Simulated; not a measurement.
# Ba2CaOsO6, r2SCAN: a self-consistent calculation at fixed positions

Program: an electronic-structure code (development build), plane waves with its own PAW datasets. The cell is strained, with displaced atoms. It was generated, and needn't be a real material.

## Input

Lengths are in Å, energies in eV and positions fractional. Keys for the starting density, mixing and convergence are left out.

```yaml
crystal:
  lattice:
    - [-8.0e-05, 4.070557, 4.069334]
    - [4.071043, -0.000112, 4.069366]
    - [4.071326, 4.070872, -0.000394]
  atoms:
    - { symbol: Ba, position: [0.232096, 0.252946, 0.265982] }
    - { symbol: Ba, position: [0.74688, 0.777805, 0.725276] }
    - { symbol: Ca, position: [0.516436, 0.488197, 0.500689] }
    - { symbol: Os, position: [0.012535, 0.990815, 0.004258] }
    - { symbol: O, position: [0.762644, 0.236597, 0.239283] }
    - { symbol: O, position: [0.234911, 0.760759, 0.242326] }
    - { symbol: O, position: [0.226336, 0.762816, 0.767305] }
    - { symbol: O, position: [0.759856, 0.236008, 0.773626] }
    - { symbol: O, position: [0.222219, 0.2602, 0.745226] }
    - { symbol: O, position: [0.774828, 0.793276, 0.206269] }
kpoints:
  mp_grid: { grid: [4, 4, 4], shift: [0.0, 0.0, 0.0] }
magnetization:
  spin_polarized: false
scf:
  occupations: { method: fermi_dirac }
  lower_state_search: "off"
hamiltonian:
  pseudopotentials: { kind: paw }
  xc: r2scan
basis:
  ecutwfc: 500
```

## Result

- Free energy: -28568.1812 eV per cell, -2856.8181 eV per atom (its zero depends on the PAW datasets)
- Energy extrapolated to zero smearing: -28568.0750 eV per cell
- Valence electrons: 82
- k-points at the start of the run: 36
- Spin: not polarised

Electrons near each atom are the smooth valence density's integral over a sphere (radii in Å: Ba 1.40, Ca 1.40, Os 1.40, O 0.95). The spheres may overlap, only waves up to 11 Å⁻¹ are summed, and the values aren't ionic charges.

| Atom | Electrons |
|---|---|
| Ba 1 | 7.40 |
| Ba 2 | 7.40 |
| Ca 3 | 9.15 |
| Os 4 | 16.11 |
| O 5 | 5.77 |
| O 6 | 5.78 |
| O 7 | 5.77 |
| O 8 | 5.77 |
| O 9 | 5.75 |
| O 10 | 5.85 |

Long-wave Fourier components of the smooth valence density, as the integral over the cell of the density times exp(-iG·r), in electrons:

| h k l | d, Å | Re | Im |
|---|---|---|---|
| 0 0 1 | 4.701 | 6.28 | -0.12 |
| 0 1 0 | 4.700 | 8.30 | -0.26 |
| 1 0 0 | 4.700 | 8.96 | -0.04 |
| 1 1 1 | 4.700 | 7.82 | -0.38 |
| 0 1 1 | 4.071 | 18.1 | 1.19 |
| 1 0 1 | 4.071 | 18.0 | -0.76 |
| 1 1 0 | 4.069 | 18.7 | 2.13 |
| 1 1 2 | 2.879 | 11.5 | 1.29 |
| 1 -1 0 | 2.879 | 11.3 | 0.11 |
| 1 0 -1 | 2.878 | 11.9 | 0.57 |
| 0 1 -1 | 2.878 | 12.0 | 2.78 |
| 1 2 1 | 2.878 | 11.9 | 0.89 |
| 2 1 1 | 2.878 | 11.8 | -0.96 |
| 0 1 2 | 2.455 | 3.07 | -0.13 |

This state isn't known to be the ground state.
